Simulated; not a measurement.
# Tl2Pd2, a composed functional: a self-consistent calculation at fixed positions

Program: an electronic-structure code (development build), plane waves with its own PAW datasets. The cell is a known structure type with other elements put in, at an estimated volume. It was generated, and needn't be a real material.

## Input

Lengths are in Å, energies in eV and positions fractional. Keys for the starting density, mixing and convergence are left out.

```yaml
crystal:
  lattice:
    - [4.68233842, 0.0, 0.0]
    - [0.0, 4.68233842, 0.0]
    - [0.0, 0.0, 3.82124487]
  atoms:
    - { symbol: Tl, position: [0.0, 0.5, 0.5] }
    - { symbol: Tl, position: [0.5, 0.0, 0.5] }
    - { symbol: Pd, position: [0.0, 0.0, 0.0] }
    - { symbol: Pd, position: [0.5, 0.5, 0.0] }
kpoints:
  mp_grid: { grid: [4, 4, 5], shift: [0.0, 0.0, 0.0] }
magnetization:
  spin_polarized: false
scf:
  occupations: { method: fermi_dirac }
  lower_state_search: "off"
hamiltonian:
  pseudopotentials: { kind: paw }
  xc: { exchange: { b88: 0.49, rpbe: 0.51 }, correlation: pbesol }
basis:
  ecutwfc: 420
```

## Result

- Free energy: -36966.5402 eV per cell, -9241.6351 eV per atom (its zero depends on the PAW datasets)
- Energy extrapolated to zero smearing: -36966.5067 eV per cell
- Valence electrons: 62
- k-points at the start of the run: 18
- Spin: not polarised

Electrons near each atom are the smooth valence density's integral over a sphere (radii in Å: Tl 1.40, Pd 1.40). The spheres may overlap, only waves up to 11 Å⁻¹ are summed, and the values aren't ionic charges.

| Atom | Electrons |
|---|---|
| Tl 1 | 11.29 |
| Tl 2 | 11.29 |
| Pd 3 | 17.13 |
| Pd 4 | 17.13 |

Long-wave Fourier components of the smooth valence density, as its integral over the cell times exp(-iG·r), in electrons:

| h k l | d, Å | Re | Im |
|---|---|---|---|
| 0 0 1 | 3.821 | 10.2 | 0.00 |
| 1 1 0 | 3.311 | 9.86 | 0.00 |
| 1 -1 0 | 3.311 | 9.86 | 0.00 |
| 1 1 1 | 2.502 | 30.8 | 0.00 |
| 1 1 -1 | 2.502 | 30.8 | 0.00 |
| 1 -1 1 | 2.502 | 30.8 | 0.00 |
| 1 -1 -1 | 2.502 | 30.8 | 0.00 |
| 0 2 0 | 2.341 | 28.4 | 0.00 |
| 2 0 0 | 2.341 | 28.4 | 0.00 |
| 0 2 1 | 1.996 | 7.24 | 0.00 |
| 0 2 -1 | 1.996 | 7.24 | 0.00 |
| 2 0 1 | 1.996 | 7.24 | 0.00 |
| 2 0 -1 | 1.996 | 7.24 | 0.00 |
| 0 0 2 | 1.911 | 20.8 | 0.00 |

This state isn't known to be the ground state.
